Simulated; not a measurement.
# F6Rb2CsCr, PBE: a self-consistent calculation at fixed positions

Program: an electronic-structure code (development build), plane waves with its own PAW datasets. The cell is a known structure type with other elements put in, at an estimated volume. It was generated, and needn't be a real material.

## Input

Lengths are in Å, energies in eV and positions fractional. Keys for the starting density, mixing and convergence are left out.

```yaml
crystal:
  lattice:
    - [0.0, 4.455141, 4.455141]
    - [4.455141, 0.0, 4.455141]
    - [4.455141, 4.455141, 0.0]
  atoms:
    - { symbol: F, position: [0.78, 0.22, 0.22] }
    - { symbol: F, position: [0.22, 0.78, 0.22] }
    - { symbol: F, position: [0.22, 0.78, 0.78] }
    - { symbol: F, position: [0.78, 0.22, 0.78] }
    - { symbol: F, position: [0.22, 0.22, 0.78] }
    - { symbol: F, position: [0.78, 0.78, 0.22] }
    - { symbol: Rb, position: [0.25, 0.25, 0.25] }
    - { symbol: Rb, position: [0.75, 0.75, 0.75] }
    - { symbol: Cs, position: [0.5, 0.5, 0.5] }
    - { symbol: Cr, position: [0.0, 0.0, 0.0] }
kpoints:
  mp_grid: { grid: [4, 4, 4], shift: [0.0, 0.0, 0.0] }
magnetization:
  spin_polarized: false
scf:
  occupations: { method: fermi_dirac, width: 0.0879 }
  lower_state_search: "off"
hamiltonian:
  pseudopotentials: { kind: paw }
  xc: pbe
basis:
  ecutwfc: 420
```

## Result

- Free energy: -20441.0963 eV per cell, -2044.1096 eV per atom (its zero depends on the PAW datasets)
- Energy extrapolated to zero smearing: -20440.9168 eV per cell
- Valence electrons: 83
- k-points at the start of the run: 8
- Spin: not polarised

Electrons near each atom are the smooth valence density's integral over a sphere (radii in Å: F 0.96, Rb 1.40, Cs 1.40, Cr 1.40). The spheres may overlap, only waves up to 11 Å⁻¹ are summed, and the values aren't ionic charges.

| Atom | Electrons |
|---|---|
| F 1 | 6.72 |
| F 2 | 6.72 |
| F 3 | 6.72 |
| F 4 | 6.72 |
| F 5 | 6.72 |
| F 6 | 6.72 |
| Rb 7 | 7.44 |
| Rb 8 | 7.44 |
| Cs 9 | 6.89 |
| Cr 10 | 13.96 |

Long-wave Fourier components of the smooth valence density, as its integral over the cell times exp(-iG·r), in electrons:

| h k l | d, Å | Re | Im |
|---|---|---|---|
| 0 0 1 | 5.144 | 13.0 | 0.00 |
| 0 1 0 | 5.144 | 13.0 | 0.00 |
| 1 0 0 | 5.144 | 13.0 | 0.00 |
| 1 1 1 | 5.144 | 13.0 | 0.00 |
| 0 1 1 | 4.455 | 18.1 | 0.00 |
| 1 0 1 | 4.455 | 18.1 | 0.00 |
| 1 1 0 | 4.455 | 18.1 | 0.00 |
| 0 1 -1 | 3.150 | 12.0 | 0.00 |
| 1 0 -1 | 3.150 | 12.0 | 0.00 |
| 1 1 2 | 3.150 | 12.0 | 0.00 |
| 1 2 1 | 3.150 | 12.0 | 0.00 |
| 1 -1 0 | 3.150 | 12.0 | 0.00 |
| 2 1 1 | 3.150 | 12.0 | 0.00 |
| 0 1 2 | 2.687 | 4.56 | 0.00 |

This state isn't known to be the ground state.
